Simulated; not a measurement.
# S4Nb2Ce2, PBE: a self-consistent calculation at fixed positions

Program: an electronic-structure code (development build), plane waves with its own PAW datasets. The cell is a known structure type with other elements put in, at an estimated volume. It was generated, and needn't be a real material.

## Input

Lengths are in Å, energies in eV and positions fractional. Keys for the starting density, mixing and convergence are left out.

```yaml
crystal:
  lattice:
    - [3.412935, 0.0, 0.0]
    - [-1.706468, 2.95569, 0.0]
    - [0.0, 0.0, 17.834743]
  atoms:
    - { symbol: S, position: [0.0, 0.0, 0.16] }
    - { symbol: S, position: [0.0, 0.0, 0.66] }
    - { symbol: S, position: [0.0, 0.0, 0.34] }
    - { symbol: S, position: [0.0, 0.0, 0.84] }
    - { symbol: Nb, position: [0.3333, 0.6667, 0.25] }
    - { symbol: Nb, position: [0.6666, 0.3333, 0.75] }
    - { symbol: Ce, position: [0.0, 0.0, 0.0] }
    - { symbol: Ce, position: [0.0, 0.0, 0.5] }
kpoints:
  mp_grid: { grid: [6, 6, 1], shift: [0.0, 0.0, 0.5] }
magnetization:
  spin_polarized: false
scf:
  occupations: { method: gaussian, width: 0.1855 }
  lower_state_search: "off"
hamiltonian:
  pseudopotentials: { kind: paw }
  xc: pbe
basis:
  ecutwfc: 420
```

## Result

- Free energy: -25871.6093 eV per cell, -3233.9512 eV per atom (its zero depends on the PAW datasets)
- Energy extrapolated to zero smearing: -25871.4636 eV per cell
- Valence electrons: 74
- k-points at the start of the run: 13
- Spin: not polarised

Electrons near each atom are the smooth valence density's integral over a sphere (radii in Å: S 1.32, Nb 1.40, Ce 1.40). The spheres may overlap, only waves up to 11 Å⁻¹ are summed, and the values aren't ionic charges.

| Atom | Electrons |
|---|---|
| S 1 | 5.45 |
| S 2 | 5.45 |
| S 3 | 5.45 |
| S 4 | 5.45 |
| Nb 5 | 11.31 |
| Nb 6 | 11.31 |
| Ce 7 | 9.46 |
| Ce 8 | 9.46 |

Long-wave Fourier components of the smooth valence density, as its integral over the cell times exp(-iG·r), in electrons:

| h k l | d, Å | Re | Im |
|---|---|---|---|
| 0 0 2 | 8.917 | -12.0 | 0.00 |
| 0 0 4 | 4.459 | 23.2 | 0.00 |
| 0 0 6 | 2.973 | 6.17 | 0.00 |
| 0 1 0 | 2.956 | 12.4 | 0.00 |
| 1 0 0 | 2.956 | 12.4 | 0.00 |
| 1 -1 0 | 2.956 | 12.4 | 0.00 |
| 0 1 1 | 2.916 | 11.3 | 0.00 |
| 0 1 -1 | 2.916 | -11.3 | 0.00 |
| 1 0 1 | 2.916 | -11.2 | 0.00 |
| 1 0 -1 | 2.916 | 11.2 | 0.00 |
| 1 -1 1 | 2.916 | 11.2 | 0.00 |
| 1 -1 -1 | 2.916 | -11.2 | 0.00 |
| 0 1 2 | 2.806 | 10.3 | 0.00 |
| 0 1 -2 | 2.806 | 10.3 | 0.00 |

This state isn't known to be the ground state.
